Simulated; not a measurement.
# Mn2W2O8, PBE +U: a self-consistent calculation at fixed positions

Program: an electronic-structure code (development build), plane waves with its own PAW datasets. The cell is strained, with displaced atoms. It was generated, and needn't be a real material.

## Input

Lengths are in Å, energies in eV and positions fractional. Keys for the starting density, mixing and convergence are left out.

```yaml
crystal:
  lattice:
    - [4.960381, -0.051821, 0.076735]
    - [-0.061803, 5.749369, -0.009799]
    - [-0.022718, -0.007427, 4.986821]
  atoms:
    - { symbol: Mn, position: [0.491637, 0.672185, 0.248745], spin: 4.5 }
    - { symbol: Mn, position: [0.504202, 0.329225, 0.751924], spin: -4.5 }
    - { symbol: W, position: [0.011533, 0.18607, 0.256647], spin: 1.0 }
    - { symbol: W, position: [0.020727, 0.815466, 0.761503], spin: -1.0 }
    - { symbol: O, position: [0.196683, 0.103721, 0.964192] }
    - { symbol: O, position: [0.796274, 0.112597, 0.570376] }
    - { symbol: O, position: [0.774542, 0.894366, 0.056316] }
    - { symbol: O, position: [0.200357, 0.919473, 0.45163] }
    - { symbol: O, position: [0.225869, 0.378251, 0.413332] }
    - { symbol: O, position: [0.762855, 0.374048, 0.101881] }
    - { symbol: O, position: [0.739747, 0.624047, 0.606756] }
    - { symbol: O, position: [0.244443, 0.628171, 0.899912] }
kpoints:
  mp_grid: { grid: [4, 3, 4], shift: [0.0, 0.0, 0.0] }
magnetization:
  spin_polarized: true
scf:
  occupations: { method: fermi_dirac, width: 0.0306 }
hamiltonian:
  pseudopotentials: { kind: paw }
  xc: pbe
  hubbard:
    projectors: all-electron-ortho-atomic
    sites: [{ species: Mn, l: d, u_eff: 5.3 }]
basis:
  ecutwfc: 420
```

## Result

- Free energy: -33107.6758 eV per cell, -2758.9730 eV per atom (its zero depends on the PAW datasets)
- Energy extrapolated to zero smearing: -33107.6758 eV per cell
- Valence electrons: 106
- k-points at the start of the run: 26
- Spin: collinear
- Total spin moment of the cell: about 0.0 μB

Electrons near each atom are the smooth valence density's integral over a sphere (radii in Å: Mn 1.40, W 1.40, O 0.95). The spheres may overlap, only waves up to 11 Å⁻¹ are summed, and the values aren't ionic charges. The spin moments are the program's own, from other spheres that don't overlap.

| Atom | Electrons | Spin moment, μB |
|---|---|---|
| Mn 1 | 13.96 | 4.19 |
| Mn 2 | 13.99 | -4.21 |
| W 3 | 14.03 | -0.01 |
| W 4 | 13.52 | 0.01 |
| O 5 | 5.88 | 0.00 |
| O 6 | 5.76 | 0.00 |
| O 7 | 5.74 | 0.00 |
| O 8 | 5.82 | 0.00 |
| O 9 | 5.89 | 0.00 |
| O 10 | 5.75 | 0.00 |
| O 11 | 5.70 | 0.00 |
| O 12 | 5.88 | 0.00 |

Long-wave Fourier components of the smooth valence density, as its integral over the cell times exp(-iG·r), in electrons:

| h k l | d, Å | Re | Im |
|---|---|---|---|
| 0 1 0 | 5.748 | -1.38 | -0.78 |
| 0 0 1 | 4.987 | 0.68 | 0.52 |
| 1 0 0 | 4.960 | 2.50 | -1.85 |
| 1 -1 0 | 3.795 | 20.4 | 0.82 |
| 0 1 -1 | 3.772 | 0.46 | 2.18 |
| 0 1 1 | 3.761 | -0.01 | 1.27 |
| 1 1 0 | 3.716 | 22.1 | -2.73 |
| 1 0 1 | 3.536 | -1.22 | -0.11 |
| 1 0 -1 | 3.498 | 0.54 | 1.02 |
| 1 -1 1 | 3.035 | 29.6 | -1.53 |
| 1 -1 -1 | 3.005 | -31.4 | 0.40 |
| 1 1 1 | 2.989 | -29.9 | 3.61 |
| 1 1 -1 | 2.971 | 30.8 | -1.20 |
| 0 2 0 | 2.874 | -15.3 | -0.39 |

This state isn't known to be the ground state.
